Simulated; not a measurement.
# Se8Co2Sc4, a composed functional +U: a self-consistent calculation at fixed positions

Program: an electronic-structure code (development build), plane waves with its own PAW datasets. The cell is a known structure type with other elements put in, then strained and with its atoms displaced. It was generated, and needn't be a real material.

## Input

Lengths are in Å, energies in eV and positions fractional. Keys for the starting density, mixing and convergence are left out.

```yaml
crystal:
  lattice:
    - [-0.048931, 5.485198, 5.525268]
    - [5.450337, 0.002119, 5.474218]
    - [5.484053, 5.467864, -0.031596]
  atoms:
    - { symbol: Se, position: [0.383338, 0.370651, 0.39658] }
    - { symbol: Se, position: [0.392338, 0.88351, 0.856947] }
    - { symbol: Se, position: [0.386181, 0.369138, 0.857841] }
    - { symbol: Se, position: [0.867021, 0.395183, 0.870514] }
    - { symbol: Se, position: [0.850703, 0.370943, 0.396811] }
    - { symbol: Se, position: [0.8762, 0.875578, 0.860172] }
    - { symbol: Se, position: [0.375369, 0.851327, 0.386345] }
    - { symbol: Se, position: [0.861138, 0.876402, 0.395365] }
    - { symbol: Co, position: [0.001556, 0.020161, 0.990969] }
    - { symbol: Co, position: [0.24893, 0.246118, 0.255027] }
    - { symbol: Sc, position: [0.615588, 0.626774, 0.624705] }
    - { symbol: Sc, position: [0.119657, 0.640488, 0.62102] }
    - { symbol: Sc, position: [0.633681, 0.626675, 0.127245] }
    - { symbol: Sc, position: [0.637429, 0.122126, 0.618674] }
kpoints:
  mp_grid: { grid: [3, 3, 3], shift: [0.5, 0.0, 0.5] }
magnetization:
  spin_polarized: false
scf:
  occupations: { method: fermi_dirac }
  lower_state_search: "off"
hamiltonian:
  pseudopotentials: { kind: paw }
  xc:
    exchange: { pbe: { weight: 1.0, kappa: 0.875, mu: 0.2049 } }
    correlation: { pbe: { weight: 1.0, beta: 0.0568 } }
  hubbard: { projectors: atomic, sites: [{ species: Co, l: d, u_eff: 3.36 }] }
basis:
  ecutwfc: 420
```

## Result

- Free energy: -62513.9254 eV per cell, -4465.2804 eV per atom (its zero depends on the PAW datasets)
- Energy extrapolated to zero smearing: -62513.7424 eV per cell
- Valence electrons: 206
- k-points at the start of the run: 14
- Spin: not polarised

Electrons near each atom are the smooth valence density's integral over a sphere (radii in Å: Se 1.40, Co 1.39, Sc 1.40). The spheres may overlap, only waves up to 11 Å⁻¹ are summed, and the values aren't ionic charges.

| Atom | Electrons |
|---|---|
| Se 1 | 15.08 |
| Se 2 | 15.11 |
| Se 3 | 15.10 |
| Se 4 | 15.12 |
| Se 5 | 15.18 |
| Se 6 | 15.14 |
| Se 7 | 15.16 |
| Se 8 | 15.14 |
| Co 9 | 16.29 |
| Co 10 | 16.22 |
| Sc 11 | 9.57 |
| Sc 12 | 9.59 |
| Sc 13 | 9.50 |
| Sc 14 | 9.72 |

Eigenvalues of the Hubbard occupation matrices (for one spin):

- Co 9 3d: 0.46 0.64 0.94 0.98 0.98
- Co 10 3d: 0.40 0.68 0.94 0.98 0.98

Long-wave Fourier components of the smooth valence density, as its integral over the cell times exp(-iG·r), in electrons:

| h k l | d, Å | Re | Im |
|---|---|---|---|
| 1 0 0 | 6.389 | -2.11 | 3.31 |
| 0 0 1 | 6.362 | -6.86 | 6.44 |
| 1 1 1 | 6.314 | -4.80 | -3.42 |
| 0 1 0 | 6.311 | 2.44 | -2.45 |
| 1 1 0 | 5.515 | 1.91 | -1.97 |
| 0 1 1 | 5.491 | -0.26 | -0.81 |
| 1 0 1 | 5.475 | 1.88 | 0.71 |
| 1 0 -1 | 3.921 | 29.0 | -1.03 |
| 2 1 1 | 3.893 | 28.4 | -1.01 |
| 1 -1 0 | 3.883 | 28.1 | -1.12 |
| 0 1 -1 | 3.879 | 27.5 | -3.32 |
| 1 1 2 | 3.872 | 28.9 | 0.44 |
| 1 2 1 | 3.862 | 27.9 | -4.22 |
| 2 1 0 | 3.340 | 22.4 | 22.1 |

This state isn't known to be the ground state.
